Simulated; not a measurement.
# MnO3Ca2, HSE06: a self-consistent calculation at fixed positions

Program: an electronic-structure code (development build), plane waves with its own PAW datasets. The cell is a known structure type with other elements put in, at an estimated volume. It was generated, and needn't be a real material.

## Input

Lengths are in Å, energies in eV and positions fractional. Keys for the starting density, mixing and convergence are left out.

```yaml
crystal:
  lattice:
    - [2.427368, 2.288924, 0.0]
    - [2.427368, -2.288924, 0.0]
    - [1.541988, 0.0, -10.780618]
  atoms:
    - { symbol: Mn, position: [0.702, 0.702, 0.495], spin: 4.5 }
    - { symbol: O, position: [0.183, 0.183, 0.503] }
    - { symbol: O, position: [0.837, 0.837, 0.323] }
    - { symbol: Ca, position: [0.312, 0.312, 0.273] }
    - { symbol: Ca, position: [0.182, 0.182, 0.719] }
    - { symbol: O, position: [0.718, 0.718, 0.662] }
kpoints:
  mp_grid: { grid: [3, 3, 1], shift: [0, 0, 0] }
magnetization:
  spin_polarized: true
scf:
  occupations: { method: gaussian, width: 0.0135 }
hamiltonian:
  pseudopotentials: { kind: paw }
  xc: hse06
basis:
  ecutwfc: 420
```

## Result

The hybrid ran on the mesh above. Its free energy and density were then corrected to a 5×5×2 mesh, by adding the change that a PBE run showed between the two meshes.

- Free energy: -9240.3257 eV per cell, -1540.0543 eV per atom (its zero depends on the PAW datasets)
- Valence electrons: 53
- k-points at the start of the run: 4
- Spin: collinear
- Total spin moment of the cell: about 4.4 μB

Electrons near each atom are the smooth valence density's integral over a sphere (radii in Å: Mn 1.40, O 0.95, Ca 1.40). The spheres may overlap, only waves up to 11 Å⁻¹ are summed, and the values aren't ionic charges. The spin moments are the program's own, from other spheres that don't overlap.

| Atom | Electrons | Spin moment, μB |
|---|---|---|
| Mn 1 | 14.64 | 3.53 |
| O 2 | 5.62 | 0.04 |
| O 3 | 5.75 | 0.01 |
| Ca 4 | 8.51 | 0.01 |
| Ca 5 | 8.51 | 0.01 |
| O 6 | 5.76 | 0.00 |

Long-wave Fourier components of the smooth valence density, as its integral over the cell times exp(-iG·r), in electrons:

| h k l | d, Å | Re | Im |
|---|---|---|---|
| 0 0 1 | 10.781 | -29.3 | -0.69 |
| 0 0 2 | 5.390 | -2.17 | -0.71 |
| 0 0 3 | 3.594 | 0.40 | 1.16 |
| 0 1 0 | 3.315 | 0.55 | 3.76 |
| 1 0 0 | 3.315 | 0.55 | 3.76 |
| 0 1 1 | 3.259 | 0.41 | -6.55 |
| 1 0 1 | 3.259 | 0.41 | -6.55 |
| 0 1 -1 | 3.085 | 0.51 | -9.62 |
| 1 0 -1 | 3.085 | 0.51 | -9.62 |
| 0 1 2 | 2.955 | -2.62 | 11.7 |
| 1 0 2 | 2.955 | -2.62 | 11.7 |
| 0 1 -2 | 2.708 | -1.91 | 9.22 |
| 1 0 -2 | 2.708 | -1.91 | 9.22 |
| 0 0 4 | 2.695 | 18.2 | 1.03 |

This state isn't known to be the ground state.
